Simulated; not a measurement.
# Ca4Ga4Pt4, a composed functional: a self-consistent calculation at fixed positions

Program: an electronic-structure code (development build), plane waves with its own PAW datasets. The cell is strained, with displaced atoms. It was generated, and needn't be a real material.

## Input

Lengths are in Å, energies in eV and positions fractional. Keys for the starting density, mixing and convergence are left out.

```yaml
crystal:
  lattice:
    - [7.16527, 0.005925, 0.006915]
    - [0.003653, 4.379881, -0.039885]
    - [0.007311, -0.068396, 7.528409]
  atoms:
    - { symbol: Ca, position: [0.018654, 0.248244, 0.693733] }
    - { symbol: Ca, position: [0.499355, 0.722499, 0.190249] }
    - { symbol: Ca, position: [0.5094, 0.244458, 0.81355] }
    - { symbol: Ca, position: [0.998821, 0.747308, 0.304383] }
    - { symbol: Ga, position: [0.174607, 0.247681, 0.086267] }
    - { symbol: Ga, position: [0.314988, 0.748217, 0.568021] }
    - { symbol: Ga, position: [0.677126, 0.244355, 0.420419] }
    - { symbol: Ga, position: [0.834347, 0.740877, 0.922701] }
    - { symbol: Pt, position: [0.305263, 0.278066, 0.409615] }
    - { symbol: Pt, position: [0.203962, 0.752859, 0.907156] }
    - { symbol: Pt, position: [0.792608, 0.237481, 0.100395] }
    - { symbol: Pt, position: [0.69474, 0.751939, 0.593613] }
kpoints:
  mp_grid: { grid: [3, 4, 3], shift: [0.0, 0.5, 0.0] }
magnetization:
  spin_polarized: false
scf:
  occupations: { method: fermi_dirac, width: 0.066 }
  lower_state_search: "off"
hamiltonian:
  pseudopotentials: { kind: paw }
  xc: { exchange: { rpw86: 0.47, b88: 0.53 }, correlation: pbesol }
basis:
  ecutwfc: 420
```

## Result

- Free energy: -72956.8957 eV per cell, -6079.7413 eV per atom (its zero depends on the PAW datasets)
- Energy extrapolated to zero smearing: -72956.8365 eV per cell
- Valence electrons: 164
- k-points at the start of the run: 18
- Spin: not polarised

Electrons near each atom are the smooth valence density's integral over a sphere (radii in Å: Ca 1.40, Ga 1.40, Pt 1.40). The spheres may overlap, only waves up to 11 Å⁻¹ are summed, and the values aren't ionic charges.

| Atom | Electrons |
|---|---|
| Ca 1 | 8.58 |
| Ca 2 | 8.59 |
| Ca 3 | 8.56 |
| Ca 4 | 8.57 |
| Ga 5 | 12.21 |
| Ga 6 | 12.31 |
| Ga 7 | 12.25 |
| Ga 8 | 12.19 |
| Pt 9 | 17.14 |
| Pt 10 | 17.09 |
| Pt 11 | 17.10 |
| Pt 12 | 17.05 |

Long-wave Fourier components of the smooth valence density, as the integral over the cell of the density times exp(-iG·r), in electrons:

| h k l | d, Å | Re | Im |
|---|---|---|---|
| 0 0 1 | 7.527 | -0.45 | -1.86 |
| 1 0 0 | 7.165 | -0.72 | -0.96 |
| 1 0 1 | 5.195 | 23.0 | 1.34 |
| 1 0 -1 | 5.185 | 21.2 | 0.38 |
| 0 1 0 | 4.379 | -2.19 | 0.17 |
| 0 1 -1 | 3.816 | 25.2 | -1.60 |
| 0 0 2 | 3.764 | 22.3 | -0.26 |
| 0 1 1 | 3.756 | -21.2 | 1.93 |
| 1 1 0 | 3.740 | 2.51 | 4.16 |
| 1 -1 0 | 3.734 | 0.63 | 1.58 |
| 2 0 0 | 3.583 | -38.9 | -2.63 |
| 1 1 -1 | 3.369 | 5.80 | 1.34 |
| 1 -1 1 | 3.367 | -5.96 | -3.56 |
| 1 0 2 | 3.335 | 11.4 | -2.25 |

This state isn't known to be the ground state.
